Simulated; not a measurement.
# SnCoS4Cu2, PBE: a self-consistent calculation at fixed positions

Program: an electronic-structure code (development build), plane waves with its own PAW datasets. The cell is strained, with displaced atoms. It was generated, and needn't be a real material.

## Input

Lengths are in Å, energies in eV and positions fractional. Keys for the starting density, mixing and convergence are left out.

```yaml
crystal:
  lattice:
    - [-0.053878, 5.249179, 0.03215]
    - [5.264875, -0.053878, 0.175686]
    - [2.429848, 2.565507, -5.28497]
  atoms:
    - { symbol: Sn, position: [0.526283, 0.508945, 0.986087] }
    - { symbol: Co, position: [0.047254, 0.000131, 0.929401] }
    - { symbol: S, position: [0.378429, 0.35672, 0.761171] }
    - { symbol: S, position: [0.586261, 0.097073, 0.3142] }
    - { symbol: S, position: [0.83432, 0.866907, 0.790179] }
    - { symbol: S, position: [0.109736, 0.610059, 0.250985] }
    - { symbol: Cu, position: [0.767851, 0.254259, 0.498894] }
    - { symbol: Cu, position: [0.216047, 0.806542, 0.485962] }
kpoints:
  mp_grid: { grid: [4, 4, 4], shift: [0.0, 0.0, 0.0] }
magnetization:
  spin_polarized: false
scf:
  occupations: { method: gaussian, width: 0.0307 }
  lower_state_search: "off"
hamiltonian:
  pseudopotentials: { kind: paw }
  xc: pbe
basis:
  ecutwfc: 420
```

## Result

- Free energy: -28007.6575 eV per cell, -3500.9572 eV per atom (its zero depends on the PAW datasets)
- Energy extrapolated to zero smearing: -28007.6545 eV per cell
- Valence electrons: 93
- k-points at the start of the run: 36
- Spin: not polarised

Electrons near each atom are the smooth valence density's integral over a sphere (radii in Å: Sn 1.40, Co 1.39, S 1.32, Cu 1.40). The spheres may overlap, only waves up to 11 Å⁻¹ are summed, and the values aren't ionic charges.

| Atom | Electrons |
|---|---|
| Sn 1 | 12.81 |
| Co 2 | 17.00 |
| S 3 | 5.61 |
| S 4 | 5.54 |
| S 5 | 6.11 |
| S 6 | 5.49 |
| Cu 7 | 18.99 |
| Cu 8 | 18.80 |

Long-wave Fourier components of the smooth valence density, as its integral over the cell times exp(-iG·r), in electrons:

| h k l | d, Å | Re | Im |
|---|---|---|---|
| 0 0 1 | 5.380 | -9.70 | 6.07 |
| 0 1 0 | 4.850 | 9.94 | -0.36 |
| 1 0 0 | 4.741 | 7.69 | -2.10 |
| 1 0 1 | 4.693 | -2.33 | 1.27 |
| 0 1 1 | 4.604 | -1.47 | 8.23 |
| 1 -1 0 | 3.753 | -6.50 | -12.3 |
| 1 1 1 | 3.675 | -8.51 | 4.13 |
| 1 -1 1 | 3.134 | 49.3 | 20.7 |
| 1 1 0 | 3.116 | 46.9 | 1.06 |
| 0 1 -1 | 3.058 | -3.39 | -2.00 |
| 1 -1 -1 | 3.025 | 47.0 | -14.8 |
| 1 0 -1 | 2.979 | -0.17 | -5.96 |
| 1 1 2 | 2.959 | 46.0 | -4.68 |
| 1 0 2 | 2.943 | 7.80 | 7.23 |

This state isn't known to be the ground state.
